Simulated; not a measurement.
# Si2Mn2Tb, r2SCAN: a self-consistent calculation at fixed positions

Program: an electronic-structure code (development build), plane waves with its own PAW datasets. The cell matches entry 1538710 of the Crystallography Open Database, at 1.044 times its volume per atom.

## Input

Lengths are in Å, energies in eV and positions fractional. Keys for the starting density, mixing and convergence are left out.

```yaml
crystal:
  lattice:
    - [0.0, 3.986985, 0.0]
    - [3.986985, 0.0, 0.0]
    - [1.993492, 1.993492, -5.309892]
  atoms:
    - { symbol: Si, position: [0.375, 0.375, 0.25] }
    - { symbol: Si, position: [0.625, 0.625, 0.75] }
    - { symbol: Mn, position: [0.75, 0.25, 0.5] }
    - { symbol: Mn, position: [0.25, 0.75, 0.5] }
    - { symbol: Tb, position: [0.0, 0.0, 0.0] }
kpoints:
  mp_grid: { grid: [5, 5, 4], shift: [0.5, 0.5, 0.0] }
magnetization:
  spin_polarized: false
scf:
  occupations: { method: fermi_dirac, width: 0.0694 }
  lower_state_search: standard
hamiltonian:
  pseudopotentials: { kind: paw }
  xc: r2scan
basis:
  ecutwfc: 500
```

## Result

- Free energy: -19038.5693 eV per cell, -3807.7139 eV per atom (its zero depends on the PAW datasets)
- Energy extrapolated to zero smearing: -19038.4874 eV per cell
- Valence electrons: 57
- k-points at the start of the run: 33
- Spin: not polarised

Electrons near each atom are the smooth valence density's integral over a sphere (radii in Å: Si 1.40, Mn 1.40, Tb 1.40). The spheres may overlap, only waves up to 11 Å⁻¹ are summed, and the values aren't ionic charges.

| Atom | Electrons |
|---|---|
| Si 1 | 3.66 |
| Si 2 | 3.66 |
| Mn 3 | 14.72 |
| Mn 4 | 14.72 |
| Tb 5 | 16.74 |

Long-wave Fourier components of the smooth valence density, as its integral over the cell times exp(-iG·r), in electrons:

| h k l | d, Å | Re | Im |
|---|---|---|---|
| 0 0 1 | 5.310 | -10.8 | 0.00 |
| 0 1 1 | 3.733 | 10.9 | 0.00 |
| 1 0 1 | 3.733 | 10.9 | 0.00 |
| 0 1 0 | 3.733 | 10.9 | 0.00 |
| 1 0 0 | 3.733 | 10.9 | 0.00 |
| 1 -1 0 | 2.819 | -7.19 | 0.00 |
| 1 1 1 | 2.819 | -7.21 | 0.00 |
| 0 0 2 | 2.655 | 28.0 | 0.00 |
| 0 1 2 | 2.647 | 11.4 | 0.00 |
| 0 1 -1 | 2.647 | 11.4 | 0.00 |
| 1 0 2 | 2.647 | 11.4 | 0.00 |
| 1 0 -1 | 2.647 | 11.4 | 0.00 |
| 1 1 0 | 2.490 | 28.0 | 0.00 |
| 1 1 2 | 2.490 | 28.0 | 0.00 |

This state isn't known to be the ground state.
